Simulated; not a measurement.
# Ir2Li2TlSn7, r2SCAN: a self-consistent calculation at fixed positions

Program: an electronic-structure code (development build), plane waves with its own PAW datasets. The cell is a crystal's, with a point defect. It was generated, and needn't be a real material.

## Input

Lengths are in Å, energies in eV and positions fractional. Keys for the starting density, mixing and convergence are left out.

```yaml
crystal:
  lattice:
    - [0.140509, 6.480798, 0.11523]
    - [6.505745, 0.140509, -0.030977]
    - [3.349789, 3.211474, -5.580274]
  atoms:
    - { symbol: Ir, position: [0.268496, 0.253101, 0.501148] }
    - { symbol: Ir, position: [0.74122, 0.7307, 0.507828] }
    - { symbol: Li, position: [0.004799, 0.008996, 0.989136] }
    - { symbol: Li, position: [0.504165, 0.509693, 0.993939] }
    - { symbol: Tl, position: [0.702449, 0.533245, 0.254165] }
    - { symbol: Sn, position: [0.53448, 0.023067, 0.260493] }
    - { symbol: Sn, position: [0.041443, 0.218521, 0.255465] }
    - { symbol: Sn, position: [0.193559, 0.702087, 0.287801] }
    - { symbol: Sn, position: [0.795882, 0.285579, 0.732577] }
    - { symbol: Sn, position: [0.975157, 0.809152, 0.734305] }
    - { symbol: Sn, position: [0.484431, 0.974206, 0.732031] }
    - { symbol: Sn, position: [0.298201, 0.487271, 0.729495] }
kpoints:
  mp_grid: { grid: [3, 3, 3], shift: [0.0, 0.0, 0.0] }
magnetization:
  spin_polarized: false
scf:
  occupations: { method: gaussian, width: 0.0847 }
  lower_state_search: "off"
hamiltonian:
  pseudopotentials: { kind: paw }
  xc: r2scan
basis:
  ecutwfc: 500
```

## Result

- Free energy: -78039.0182 eV per cell, -6503.2515 eV per atom (its zero depends on the PAW datasets)
- Energy extrapolated to zero smearing: -78039.0135 eV per cell
- Valence electrons: 151
- k-points at the start of the run: 14
- Spin: not polarised

Electrons near each atom are the smooth valence density's integral over a sphere (radii in Å: Ir 1.40, Li 1.40, Tl 1.40, Sn 1.40). The spheres may overlap, only waves up to 11 Å⁻¹ are summed, and the values aren't ionic charges.

| Atom | Electrons |
|---|---|
| Ir 1 | 16.13 |
| Ir 2 | 16.14 |
| Li 3 | 2.94 |
| Li 4 | 2.95 |
| Tl 5 | 11.50 |
| Sn 6 | 12.34 |
| Sn 7 | 12.28 |
| Sn 8 | 12.35 |
| Sn 9 | 12.37 |
| Sn 10 | 12.33 |
| Sn 11 | 12.36 |
| Sn 12 | 12.36 |

Long-wave Fourier components of the smooth valence density, as its integral over the cell times exp(-iG·r), in electrons:

| h k l | d, Å | Re | Im |
|---|---|---|---|
| 1 0 0 | 5.698 | -1.96 | -0.48 |
| 0 1 1 | 5.654 | 1.22 | -0.47 |
| 0 0 1 | 5.620 | -33.5 | 2.21 |
| 0 1 0 | 5.601 | -0.52 | 0.58 |
| 1 0 1 | 5.525 | -0.11 | 1.41 |
| 1 1 1 | 4.690 | 6.47 | 2.18 |
| 1 -1 0 | 4.490 | 7.26 | 1.40 |
| 1 1 0 | 3.634 | -17.2 | 1.92 |
| 1 1 2 | 3.569 | -19.6 | 0.64 |
| 1 -1 -1 | 3.564 | -15.0 | 0.79 |
| 1 -1 1 | 3.454 | -15.2 | 2.28 |
| 1 0 -1 | 3.294 | 3.83 | 2.57 |
| 0 1 2 | 3.261 | -5.69 | 0.37 |
| 0 2 1 | 3.251 | -1.32 | 3.72 |

This state isn't known to be the ground state.
